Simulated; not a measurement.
# O2S2La2Cu2, PBE with spin-orbit coupling: a self-consistent calculation at fixed positions

Program: an electronic-structure code (development build), plane waves with its own PAW datasets. The cell is strained, with displaced atoms. It was generated, and needn't be a real material.

## Input

Lengths are in Å, energies in eV and positions fractional. Keys for the starting density, mixing and convergence are left out.

```yaml
crystal:
  lattice:
    - [3.89527, -0.008106, 0.024918]
    - [-0.008106, 3.998464, 0.041143]
    - [0.053109, 0.08769, 8.897557]
  atoms:
    - { symbol: O, position: [0.279754, 0.712018, 0.005449] }
    - { symbol: O, position: [0.760805, 0.250081, 0.018144] }
    - { symbol: S, position: [0.208501, 0.251514, 0.646398] }
    - { symbol: S, position: [0.699768, 0.729029, 0.328169] }
    - { symbol: La, position: [0.246122, 0.277401, 0.139587] }
    - { symbol: La, position: [0.750665, 0.765289, 0.879346] }
    - { symbol: Cu, position: [0.261074, 0.794202, 0.469877] }
    - { symbol: Cu, position: [0.80887, 0.334236, 0.486239] }
kpoints:
  mp_grid: { grid: [5, 5, 2], shift: [0.0, 0.5, 0.0] }
magnetization:
  noncollinear: true
  spin_orbit: true
scf:
  occupations: { method: fermi_dirac, width: 0.1404 }
hamiltonian:
  pseudopotentials: { kind: paw_fr }
  xc: pbe
basis:
  ecutwfc: 420
```

## Result

- Free energy: -28710.8689 eV per cell, -3588.8586 eV per atom (its zero depends on the PAW datasets)
- Energy extrapolated to zero smearing: -28710.8681 eV per cell
- Valence electrons: 84
- k-points at the start of the run: 26
- Spin: spinor wavefunctions, with every site's spin moment under 0.01 μB

Electrons near each atom are the smooth valence density's integral over a sphere (radii in Å: O 0.95, S 1.32, La 1.40, Cu 1.40). The spheres may overlap, only waves up to 11 Å⁻¹ are summed, and the values aren't ionic charges.

| Atom | Electrons |
|---|---|
| O 1 | 5.84 |
| O 2 | 5.80 |
| S 3 | 5.41 |
| S 4 | 5.60 |
| La 5 | 8.52 |
| La 6 | 8.38 |
| Cu 7 | 18.69 |
| Cu 8 | 18.84 |

Long-wave Fourier components of the smooth valence density, as the integral over the cell of the density times exp(-iG·r), in electrons:

| h k l | d, Å | Re | Im |
|---|---|---|---|
| 0 0 1 | 8.896 | -17.5 | -7.18 |
| 0 0 2 | 4.448 | 38.1 | 6.90 |
| 0 1 0 | 3.998 | -5.98 | 1.42 |
| 1 0 0 | 3.895 | 4.07 | -1.07 |
| 0 1 1 | 3.674 | 1.87 | 0.90 |
| 0 1 -1 | 3.619 | 3.10 | -1.86 |
| 1 0 1 | 3.584 | -8.50 | 3.11 |
| 1 0 -1 | 3.552 | -1.70 | 0.46 |
| 0 1 2 | 3.004 | -20.8 | 1.95 |
| 0 0 3 | 2.965 | -18.5 | -11.2 |
| 1 0 2 | 2.949 | -4.59 | -0.73 |
| 0 1 -2 | 2.944 | 11.8 | -0.23 |
| 1 0 -2 | 2.912 | 12.1 | 0.89 |
| 1 -1 0 | 2.796 | -24.4 | -0.96 |

This state isn't known to be the ground state.
